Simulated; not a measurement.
# Cm2Cl6, PBE +U: a self-consistent calculation at fixed positions

Program: an electronic-structure code (development build), plane waves with its own PAW datasets. The cell is strained, with displaced atoms. It was generated, and needn't be a real material.

## Input

Lengths are in Å, energies in eV and positions fractional. Keys for the starting density, mixing and convergence are left out.

```yaml
crystal:
  lattice:
    - [3.658189, 6.268123, 0.041523]
    - [-3.738836, 6.314684, -0.026514]
    - [0.038612, 0.004918, 4.290163]
  atoms:
    - { symbol: Cm, position: [0.356583, 0.32417, 0.256273] }
    - { symbol: Cm, position: [0.674923, 0.658319, 0.771826] }
    - { symbol: Cl, position: [0.382915, 0.913125, 0.250171] }
    - { symbol: Cl, position: [0.083186, 0.301865, 0.744895] }
    - { symbol: Cl, position: [0.690807, 0.39103, 0.216886] }
    - { symbol: Cl, position: [0.631307, 0.070228, 0.755313] }
    - { symbol: Cl, position: [0.903225, 0.712566, 0.216669] }
    - { symbol: Cl, position: [0.289154, 0.596277, 0.752858] }
kpoints:
  mp_grid: { grid: [3, 3, 4], shift: [0.0, 0.0, 0.0] }
magnetization:
  spin_polarized: true
scf:
  occupations: { method: gaussian, width: 0.2284 }
hamiltonian:
  pseudopotentials: { kind: paw }
  xc: pbe
  hubbard:
    projectors: all-electron-ortho-atomic
    sites: [{ species: Cm, l: f, u_eff: 6.32 }]
basis:
  ecutwfc: 420
```

## Result

- Free energy: -38881.7274 eV per cell, -4860.2159 eV per atom (its zero depends on the PAW datasets)
- Energy extrapolated to zero smearing: -38881.7274 eV per cell
- Valence electrons: 78
- k-points at the start of the run: 19
- Spin: collinear
- Total spin moment of the cell: about 14.0 μB

Electrons near each atom are the smooth valence density's integral over a sphere (radii in Å: Cm 1.40, Cl 1.28). The spheres may overlap, only waves up to 11 Å⁻¹ are summed, and the values aren't ionic charges. The spin moments are the program's own, from other spheres that don't overlap.

| Atom | Electrons | Spin moment, μB |
|---|---|---|
| Cm 1 | 15.17 | 6.73 |
| Cm 2 | 15.18 | 6.73 |
| Cl 3 | 6.24 | -0.03 |
| Cl 4 | 6.25 | -0.03 |
| Cl 5 | 6.31 | -0.02 |
| Cl 6 | 6.26 | -0.02 |
| Cl 7 | 6.26 | -0.03 |
| Cl 8 | 6.27 | -0.02 |

Long-wave Fourier components of the smooth valence density, as its integral over the cell times exp(-iG·r), in electrons:

| h k l | d, Å | Re | Im |
|---|---|---|---|
| 0 1 0 | 6.412 | -17.2 | -0.48 |
| 1 0 0 | 6.341 | -18.1 | 2.16 |
| 1 1 0 | 6.291 | -16.5 | 1.60 |
| 0 0 1 | 4.290 | 3.43 | 0.12 |
| 1 -1 0 | 3.698 | 13.6 | -2.49 |
| 1 2 0 | 3.668 | 11.8 | -0.78 |
| 2 1 0 | 3.628 | 12.0 | -3.00 |
| 0 1 -1 | 3.589 | 10.4 | 3.60 |
| 1 0 1 | 3.581 | -12.0 | 6.13 |
| 1 1 1 | 3.548 | 11.5 | -2.66 |
| 0 1 1 | 3.542 | -13.2 | 0.61 |
| 1 1 -1 | 3.540 | -12.2 | 0.12 |
| 1 0 -1 | 3.525 | 11.4 | 0.24 |
| 0 2 0 | 3.206 | -10.1 | 0.10 |

This state isn't known to be the ground state. An open f shell has many self-consistent states, and a run often ends in a higher one.
